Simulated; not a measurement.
# C2Cl2O4Pb2, PBE: a self-consistent calculation at fixed positions

Program: an electronic-structure code (development build), plane waves with its own PAW datasets. The cell is strained, with displaced atoms. It was generated, and needn't be a real material.

## Input

Lengths are in Å, energies in eV and positions fractional. Keys for the starting density, mixing and convergence are left out.

```yaml
crystal:
  lattice:
    - [3.019596, 3.054878, 0.024072]
    - [3.091705, -3.127843, -0.062782]
    - [0.944851, -0.149337, -9.27299]
  atoms:
    - { symbol: C, position: [0.633473, 0.369313, 0.497819] }
    - { symbol: C, position: [0.371273, 0.628732, 0.497931] }
    - { symbol: Cl, position: [0.269451, 0.277753, 0.881725] }
    - { symbol: Cl, position: [0.725064, 0.721848, 0.117628] }
    - { symbol: O, position: [0.784745, 0.331723, 0.611659] }
    - { symbol: O, position: [0.673723, 0.218718, 0.384923] }
    - { symbol: O, position: [0.211952, 0.676969, 0.391199] }
    - { symbol: O, position: [0.319516, 0.787286, 0.6141] }
    - { symbol: Pb, position: [0.771287, 0.778115, 0.776123] }
    - { symbol: Pb, position: [0.228855, 0.225731, 0.220599] }
kpoints:
  mp_grid: { grid: [4, 4, 2], shift: [0.0, 0.5, 0.0] }
magnetization:
  spin_polarized: false
scf:
  occupations: { method: fermi_dirac }
  lower_state_search: "off"
hamiltonian:
  pseudopotentials: { kind: paw }
  xc: pbe
basis:
  ecutwfc: 420
```

## Result

- Free energy: -28745.1724 eV per cell, -2874.5172 eV per atom (its zero depends on the PAW datasets)
- Energy extrapolated to zero smearing: -28745.1724 eV per cell
- Valence electrons: 74
- k-points at the start of the run: 16
- Spin: not polarised

Electrons near each atom are the smooth valence density's integral over a sphere (radii in Å: C 1.06, Cl 1.28, O 0.95, Pb 1.40). The spheres may overlap, only waves up to 11 Å⁻¹ are summed, and the values aren't ionic charges.

| Atom | Electrons |
|---|---|
| C 1 | 5.28 |
| C 2 | 5.24 |
| Cl 3 | 6.17 |
| Cl 4 | 6.17 |
| O 5 | 5.91 |
| O 6 | 5.87 |
| O 7 | 5.95 |
| O 8 | 5.80 |
| Pb 9 | 11.70 |
| Pb 10 | 11.70 |

Long-wave Fourier components of the smooth valence density, as its integral over the cell times exp(-iG·r), in electrons:

| h k l | d, Å | Re | Im |
|---|---|---|---|
| 0 0 1 | 9.264 | -11.0 | 0.04 |
| 0 0 2 | 4.632 | -9.02 | -0.27 |
| 0 1 0 | 4.377 | -5.13 | 0.04 |
| 1 0 0 | 4.288 | -4.88 | -0.05 |
| 0 1 1 | 4.116 | -7.72 | -0.10 |
| 1 0 1 | 3.977 | -7.36 | 0.14 |
| 0 1 -1 | 3.816 | 17.1 | -0.51 |
| 1 0 -1 | 3.812 | 16.4 | -0.35 |
| 0 1 2 | 3.349 | -2.99 | 0.15 |
| 1 0 2 | 3.238 | -2.41 | -0.34 |
| 1 -1 0 | 3.090 | 5.06 | -0.37 |
| 0 0 3 | 3.088 | -6.80 | -0.48 |
| 1 0 -2 | 3.063 | -7.60 | -0.17 |
| 1 1 0 | 3.038 | -3.10 | -0.08 |

This state isn't known to be the ground state.
